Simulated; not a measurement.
# Cl4V2, PBE with spin-orbit coupling: a self-consistent calculation at fixed positions

Program: an electronic-structure code (development build), plane waves with its own PAW datasets. The cell is a known structure type with other elements put in, at an estimated volume. It was generated, and needn't be a real material.

## Input

Lengths are in Å, energies in eV and positions fractional. Keys for the starting density, mixing and convergence are left out.

```yaml
crystal:
  lattice:
    - [0.0, 5.38636252, 0.0]
    - [5.38636252, 0.0, 0.0]
    - [2.69318126, 2.69318126, -5.15386441]
  atoms:
    - { symbol: Cl, position: [0.375, 0.375, 0.75] }
    - { symbol: Cl, position: [0.625, 0.125, 0.25] }
    - { symbol: Cl, position: [0.875, 0.875, 0.75] }
    - { symbol: Cl, position: [0.125, 0.625, 0.25] }
    - { symbol: V, position: [0.0, 0.0, 0.0], spin: 2, spin_axis: [0.0, 1.0, 0.0] }
    - { symbol: V, position: [0.75, 0.25, 0.5], spin: 2, spin_axis: [0.0, 1.0, 0.0] }
kpoints:
  mp_grid: { grid: [4, 4, 4], shift: [0.0, 0.0, 0.5] }
magnetization:
  noncollinear: true
  spin_orbit: true
scf:
  occupations: { method: gaussian, width: 0.016 }
hamiltonian:
  pseudopotentials: { kind: paw_fr }
  xc: pbe
basis:
  ecutwfc: 420
```

## Result

- Free energy: -10148.2483 eV per cell, -1691.3747 eV per atom (its zero depends on the PAW datasets)
- Energy extrapolated to zero smearing: -10148.2477 eV per cell
- Valence electrons: 54
- k-points at the start of the run: 26
- Spin: spinor wavefunctions
- Total spin moment of the cell: about (0.0, 6.0, 0.0) μB

Electrons near each atom are the smooth valence density's integral over a sphere (radii in Å: Cl 1.28, V 1.40). The spheres may overlap, only waves up to 11 Å⁻¹ are summed, and the values aren't ionic charges. The spin moments are the program's own, under a smooth weight round each atom that overlaps its neighbours', so an atom can show some of a neighbour's spin and they needn't add up to the total.

| Atom | Electrons | Spin moment (x, y, z), μB |
|---|---|---|
| Cl 1 | 6.31 | 0.00, 0.10, 0.00 |
| Cl 2 | 6.31 | 0.00, 0.10, 0.00 |
| Cl 3 | 6.31 | 0.00, 0.10, 0.00 |
| Cl 4 | 6.31 | 0.00, 0.10, 0.00 |
| V 5 | 12.24 | 0.00, 2.29, 0.00 |
| V 6 | 12.24 | 0.00, 2.29, 0.00 |

Long-wave Fourier components of the smooth valence density, as the integral over the cell of the density times exp(-iG·r), in electrons:

| h k l | d, Å | Re | Im |
|---|---|---|---|
| 0 1 0 | 4.774 | 10.5 | -10.5 |
| 0 1 1 | 4.774 | 10.5 | 10.5 |
| 1 0 0 | 4.774 | 10.5 | 10.5 |
| 1 0 1 | 4.774 | 10.5 | -10.5 |
| 1 1 0 | 3.063 | 17.0 | 14.5 |
| 1 1 2 | 3.063 | 17.0 | -14.5 |
| 1 -1 1 | 3.063 | 17.0 | 14.5 |
| 1 -1 -1 | 3.063 | 17.0 | -14.5 |
| 0 1 2 | 2.897 | 8.08 | -8.08 |
| 0 1 -1 | 2.897 | 8.08 | 8.08 |
| 1 0 2 | 2.897 | 8.08 | 8.08 |
| 1 0 -1 | 2.897 | 8.08 | -8.08 |
| 0 2 1 | 2.693 | 3.74 | 0.00 |
| 2 0 1 | 2.693 | 3.74 | 0.00 |

This state isn't known to be the ground state.
